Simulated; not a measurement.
# PbCoO3, HSE06: a self-consistent calculation at fixed positions

Program: an electronic-structure code (development build), plane waves with its own PAW datasets. The cell is a known structure type with other elements put in, at an estimated volume. It was generated, and needn't be a real material.

## Input

Lengths are in Å, energies in eV and positions fractional. Keys for the starting density, mixing and convergence are left out.

```yaml
crystal:
  lattice:
    - [3.816303, 0.0, 0.0]
    - [0.0, 3.816303, 0.0]
    - [0.0, 0.0, 4.6658]
  atoms:
    - { symbol: Pb, position: [0.0, 0.0, 0.0] }
    - { symbol: Co, position: [0.5, 0.5, 0.5677], spin: 3.0 }
    - { symbol: O, position: [0.5, 0.5, 0.2087] }
    - { symbol: O, position: [0.5, 0.0, 0.6919] }
    - { symbol: O, position: [0.0, 0.5, 0.6919] }
kpoints:
  mp_grid: { grid: [5, 5, 4], shift: [0, 0, 0] }
magnetization:
  spin_polarized: true
scf:
  occupations: { method: fermi_dirac, width: 0.0297 }
hamiltonian:
  pseudopotentials: { kind: paw }
  xc: hse06
basis:
  ecutwfc: 420
```

## Result

- Free energy: -18732.4036 eV per cell, -3746.4807 eV per atom (its zero depends on the PAW datasets)
- Energy extrapolated to zero smearing: -18732.4036 eV per cell
- Valence electrons: 49
- k-points at the start of the run: 18
- Spin: collinear
- Total spin moment of the cell: about 5.0 μB

Electrons near each atom are the smooth valence density's integral over a sphere (radii in Å: Pb 1.40, Co 1.39, O 0.95). The spheres may overlap, only waves up to 11 Å⁻¹ are summed, and the values aren't ionic charges. The spin moments are the program's own, from other spheres that don't overlap.

| Atom | Electrons | Spin moment, μB |
|---|---|---|
| Pb 1 | 11.88 | 0.03 |
| Co 2 | 17.34 | 2.98 |
| O 3 | 5.62 | 0.72 |
| O 4 | 5.69 | 0.37 |
| O 5 | 5.69 | 0.37 |

Long-wave Fourier components of the smooth valence density, as the integral over the cell of the density times exp(-iG·r), in electrons:

| h k l | d, Å | Re | Im |
|---|---|---|---|
| 0 0 1 | 4.666 | -5.35 | 10.8 |
| 0 1 0 | 3.816 | -9.39 | 0.00 |
| 1 0 0 | 3.816 | -9.39 | 0.00 |
| 0 1 1 | 2.954 | 17.3 | -0.79 |
| 0 1 -1 | 2.954 | 17.3 | 0.79 |
| 1 0 1 | 2.954 | 17.3 | -0.79 |
| 1 0 -1 | 2.954 | 17.3 | 0.79 |
| 1 1 0 | 2.699 | 14.0 | 0.00 |
| 1 -1 0 | 2.699 | 14.0 | 0.00 |
| 1 1 1 | 2.336 | -0.60 | -6.06 |
| 1 1 -1 | 2.336 | -0.60 | 6.06 |
| 1 -1 1 | 2.336 | -0.60 | -6.06 |
| 1 -1 -1 | 2.336 | -0.60 | 6.06 |
| 0 0 2 | 2.333 | 3.96 | -14.6 |

This state isn't known to be the ground state. A hybrid can settle in a wrong state on a partly filled d or f shell, so these values are doubtful.
